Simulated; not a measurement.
# Sc4Pd2, a composed functional: a self-consistent calculation at fixed positions

Program: an electronic-structure code (development build), plane waves with its own PAW datasets. The cell is a known structure type with other elements put in, at an estimated volume. It was generated, and needn't be a real material.

## Input

Lengths are in Å, energies in eV and positions fractional. Keys for the starting density, mixing and convergence are left out.

```yaml
crystal:
  lattice:
    - [0.0, 0.0, 5.297554]
    - [3.259931, -3.259931, 2.648777]
    - [3.259931, 3.259931, -2.648777]
  atoms:
    - { symbol: Sc, position: [0.6635, 0.5, 0.827] }
    - { symbol: Sc, position: [0.1635, 0.173, 0.5] }
    - { symbol: Sc, position: [0.3365, 0.5, 0.173] }
    - { symbol: Sc, position: [0.8365, 0.827, 0.5] }
    - { symbol: Pd, position: [0.25, 0.0, 0.0] }
    - { symbol: Pd, position: [0.75, 0.0, 0.0] }
kpoints:
  mp_grid: { grid: [5, 4, 4], shift: [0.0, 0.5, 0.5] }
magnetization:
  spin_polarized: false
scf:
  occupations: { method: fermi_dirac }
  lower_state_search: "off"
hamiltonian:
  pseudopotentials: { kind: paw }
  xc: { exchange: { pbe: 0.72, b88: 0.28 }, correlation: lyp }
basis:
  ecutwfc: 420
```

## Result

- Free energy: -22505.1971 eV per cell, -3750.8662 eV per atom (its zero depends on the PAW datasets)
- Energy extrapolated to zero smearing: -22505.0258 eV per cell
- Valence electrons: 80
- k-points at the start of the run: 26
- Spin: not polarised

Electrons near each atom are the smooth valence density's integral over a sphere (radii in Å: Sc 1.40, Pd 1.40). The spheres may overlap, only waves up to 11 Å⁻¹ are summed, and the values aren't ionic charges.

| Atom | Electrons |
|---|---|
| Sc 1 | 9.67 |
| Sc 2 | 9.67 |
| Sc 3 | 9.67 |
| Sc 4 | 9.67 |
| Pd 5 | 17.59 |
| Pd 6 | 17.59 |

Long-wave Fourier components of the smooth valence density, as its integral over the cell times exp(-iG·r), in electrons:

| h k l | d, Å | Re | Im |
|---|---|---|---|
| 0 0 1 | 4.610 | 20.6 | 0.00 |
| 0 1 0 | 4.610 | 20.6 | 0.00 |
| 0 1 1 | 3.260 | 12.3 | 0.00 |
| 0 1 -1 | 3.260 | 12.3 | 0.00 |
| 2 1 -1 | 2.649 | 1.68 | 0.00 |
| 1 0 1 | 2.554 | -16.5 | 0.00 |
| 1 0 -2 | 2.554 | 16.5 | 0.00 |
| 1 1 1 | 2.554 | 16.5 | 0.00 |
| 1 1 -2 | 2.554 | -16.5 | 0.00 |
| 1 2 0 | 2.554 | -16.5 | 0.00 |
| 1 2 -1 | 2.554 | 16.5 | 0.00 |
| 1 -1 0 | 2.554 | 16.5 | 0.00 |
| 1 -1 -1 | 2.554 | -16.5 | 0.00 |
| 0 0 2 | 2.305 | 22.0 | 0.00 |

This state isn't known to be the ground state.
